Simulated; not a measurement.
# SbO6EuBa2, LDA: a self-consistent calculation at fixed positions

Program: an electronic-structure code (development build), plane waves with its own PAW datasets. The cell is strained, with displaced atoms. It was generated, and needn't be a real material.

## Input

Lengths are in Å, energies in eV and positions fractional. Keys for the starting density, mixing and convergence are left out.

```yaml
crystal:
  lattice:
    - [0.003353, 4.274907, 4.244841]
    - [4.176516, 0.063953, 4.184241]
    - [4.175055, 4.212846, 0.065414]
  atoms:
    - { symbol: Sb, position: [0.010779, 0.986669, 0.993215] }
    - { symbol: O, position: [0.762365, 0.216529, 0.231416] }
    - { symbol: O, position: [0.239429, 0.757742, 0.236549] }
    - { symbol: O, position: [0.22509, 0.779652, 0.771406] }
    - { symbol: O, position: [0.78264, 0.233296, 0.756485] }
    - { symbol: O, position: [0.232377, 0.245061, 0.752821] }
    - { symbol: O, position: [0.75727, 0.75884, 0.250124] }
    - { symbol: Eu, position: [0.508367, 0.49286, 0.510096] }
    - { symbol: Ba, position: [0.243534, 0.247637, 0.254386] }
    - { symbol: Ba, position: [0.761612, 0.738698, 0.750153] }
kpoints:
  mp_grid: { grid: [4, 4, 4], shift: [0.5, 0.5, 0.0] }
magnetization:
  spin_polarized: false
scf:
  occupations: { method: fermi_dirac }
  lower_state_search: "off"
hamiltonian:
  pseudopotentials: { kind: paw }
  xc: lda
basis:
  ecutwfc: 420
```

## Result

- Free energy: -29797.2489 eV per cell, -2979.7249 eV per atom (its zero depends on the PAW datasets)
- Energy extrapolated to zero smearing: -29796.8016 eV per cell
- Valence electrons: 88
- k-points at the start of the run: 32
- Spin: not polarised

Electrons near each atom are the smooth valence density's integral over a sphere (radii in Å: Sb 1.40, O 0.95, Eu 1.40, Ba 1.40). The spheres may overlap, only waves up to 11 Å⁻¹ are summed, and the values aren't ionic charges.

| Atom | Electrons |
|---|---|
| Sb 1 | 14.45 |
| O 2 | 5.69 |
| O 3 | 5.68 |
| O 4 | 5.82 |
| O 5 | 5.73 |
| O 6 | 5.70 |
| O 7 | 5.70 |
| Eu 8 | 15.10 |
| Ba 9 | 7.36 |
| Ba 10 | 7.36 |

Long-wave Fourier components of the smooth valence density, as its integral over the cell times exp(-iG·r), in electrons:

| h k l | d, Å | Re | Im |
|---|---|---|---|
| 1 1 1 | 4.888 | 3.12 | 1.64 |
| 1 0 0 | 4.883 | 2.80 | -0.11 |
| 0 1 0 | 4.790 | 1.56 | 0.38 |
| 0 0 1 | 4.787 | 0.46 | 1.29 |
| 1 0 1 | 4.210 | 22.8 | -0.29 |
| 1 1 0 | 4.180 | 22.6 | -0.32 |
| 0 1 1 | 4.174 | 23.1 | 1.09 |
| 2 1 1 | 3.012 | 16.5 | -0.17 |
| 1 1 2 | 2.965 | 16.3 | -0.72 |
| 1 -1 0 | 2.964 | 16.3 | -1.61 |
| 1 2 1 | 2.955 | 16.5 | 0.98 |
| 1 0 -1 | 2.952 | 15.9 | -2.48 |
| 0 1 -1 | 2.923 | 15.6 | 1.91 |
| 2 1 2 | 2.557 | 0.52 | 2.15 |

This state isn't known to be the ground state.
